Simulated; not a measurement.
# Ge2LuRu2, PBE: a self-consistent calculation at fixed positions

Program: an electronic-structure code (development build), plane waves with its own PAW datasets. The cell is a known structure type with other elements put in, then strained and with its atoms displaced. It was generated, and needn't be a real material.

## Input

Lengths are in Å, energies in eV and positions fractional. Keys for the starting density, mixing and convergence are left out.

```yaml
crystal:
  lattice:
    - [-0.078181, 4.054188, 0.00484]
    - [4.207652, -0.078181, -0.108419]
    - [2.201207, 1.981911, -5.382175]
  atoms:
    - { symbol: Ge, position: [0.305785, 0.363316, 0.267448] }
    - { symbol: Ge, position: [0.574328, 0.65792, 0.735195] }
    - { symbol: Lu, position: [0.917411, 0.007089, 0.003244] }
    - { symbol: Ru, position: [0.723244, 0.240659, 0.452371] }
    - { symbol: Ru, position: [0.221135, 0.697349, 0.486421] }
kpoints:
  mp_grid: { grid: [5, 5, 4], shift: [0.0, 0.0, 0.0] }
magnetization:
  spin_polarized: false
scf:
  occupations: { method: tetrahedron }
  lower_state_search: "off"
hamiltonian:
  pseudopotentials: { kind: paw }
  xc: pbe
basis:
  ecutwfc: 420
```

## Result

- Free energy: -35081.1939 eV per cell, -7016.2388 eV per atom (its zero depends on the PAW datasets)
- Valence electrons: 85
- k-points at the start of the run: 51
- Spin: not polarised

Electrons near each atom are the smooth valence density's integral over a sphere (radii in Å: Ge 1.40, Lu 1.40, Ru 1.40). The spheres may overlap, only waves up to 11 Å⁻¹ are summed, and the values aren't ionic charges.

| Atom | Electrons |
|---|---|
| Ge 1 | 13.84 |
| Ge 2 | 13.33 |
| Lu 3 | 22.72 |
| Ru 4 | 15.50 |
| Ru 5 | 15.40 |

Long-wave Fourier components of the smooth valence density, as its integral over the cell times exp(-iG·r), in electrons:

| h k l | d, Å | Re | Im |
|---|---|---|---|
| 0 0 1 | 5.325 | -7.33 | -5.60 |
| 0 1 1 | 3.978 | 4.00 | 0.18 |
| 0 1 0 | 3.841 | 3.09 | -0.63 |
| 1 0 0 | 3.788 | 3.45 | 4.30 |
| 1 0 1 | 3.786 | 5.40 | 4.77 |
| 1 -1 0 | 2.973 | 12.7 | 17.8 |
| 1 1 1 | 2.863 | 17.2 | 2.97 |
| 0 1 2 | 2.783 | 31.3 | -1.78 |
| 1 0 -1 | 2.671 | 25.2 | 13.7 |
| 1 0 2 | 2.669 | 24.6 | 10.5 |
| 0 0 2 | 2.663 | 13.6 | 5.94 |
| 0 1 -1 | 2.646 | 35.2 | -1.23 |
| 1 -1 -1 | 2.638 | 29.4 | 4.92 |
| 1 1 2 | 2.558 | 25.8 | 17.6 |

This state isn't known to be the ground state.
